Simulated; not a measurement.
# Ca2Ni2P2, a composed functional: a self-consistent calculation at fixed positions

Program: an electronic-structure code (development build), plane waves with its own PAW datasets. The cell is a known structure type with other elements put in, then strained and with its atoms displaced. It was generated, and needn't be a real material.

## Input

Lengths are in Å, energies in eV and positions fractional. Keys for the starting density, mixing and convergence are left out.

```yaml
crystal:
  lattice:
    - [3.851842, -0.049096, -0.002274]
    - [-0.049096, 3.835845, 0.10686]
    - [-0.004452, 0.209178, 7.496288]
  atoms:
    - { symbol: Ca, position: [0.983648, 0.009561, 0.243795] }
    - { symbol: Ca, position: [0.004191, 0.993102, 0.763717] }
    - { symbol: Ni, position: [0.468144, 0.481506, 0.992934] }
    - { symbol: Ni, position: [0.498192, 0.509365, 0.503409] }
    - { symbol: P, position: [0.97306, 0.500465, 0.001785] }
    - { symbol: P, position: [0.488426, 0.026629, 0.507522] }
kpoints:
  mp_grid: { grid: [5, 5, 3], shift: [0.5, 0.0, 0.5] }
magnetization:
  spin_polarized: false
scf:
  occupations: { method: cold, width: 0.0149 }
  lower_state_search: "off"
hamiltonian:
  pseudopotentials: { kind: paw }
  xc:
    exchange: { pbe: { weight: 1.0, kappa: 0.686, mu: 0.143 } }
    correlation: pbe
basis:
  ecutwfc: 420
```

## Result

- Free energy: -16689.2779 eV per cell, -2781.5463 eV per atom (its zero depends on the PAW datasets)
- Energy extrapolated to zero smearing: -16689.2776 eV per cell
- Valence electrons: 66
- k-points at the start of the run: 38
- Spin: not polarised

Electrons near each atom are the smooth valence density's integral over a sphere (radii in Å: Ca 1.40, Ni 1.38, P 1.39). The spheres may overlap, only waves up to 11 Å⁻¹ are summed, and the values aren't ionic charges.

| Atom | Electrons |
|---|---|
| Ca 1 | 8.62 |
| Ca 2 | 8.66 |
| Ni 3 | 18.35 |
| Ni 4 | 18.36 |
| P 5 | 5.82 |
| P 6 | 5.81 |

Long-wave Fourier components of the smooth valence density, as its integral over the cell times exp(-iG·r), in electrons:

| h k l | d, Å | Re | Im |
|---|---|---|---|
| 0 0 1 | 7.488 | 1.11 | 1.27 |
| 1 0 0 | 3.851 | -16.4 | -2.39 |
| 0 1 0 | 3.830 | -16.6 | -1.46 |
| 0 0 2 | 3.744 | 22.0 | 1.01 |
| 0 1 1 | 3.490 | -4.50 | -2.93 |
| 1 0 -1 | 3.425 | 4.78 | -1.09 |
| 1 0 1 | 3.424 | 6.68 | -3.18 |
| 0 1 -1 | 3.336 | -3.03 | -1.29 |
| 0 1 2 | 2.755 | -36.1 | -1.11 |
| 1 -1 0 | 2.751 | 33.5 | 1.89 |
| 1 0 -2 | 2.684 | -35.6 | -2.97 |
| 1 0 2 | 2.684 | -35.0 | -2.93 |
| 1 1 0 | 2.682 | 32.5 | 3.62 |
| 1 -1 -1 | 2.616 | -0.55 | -0.53 |

This state isn't known to be the ground state.
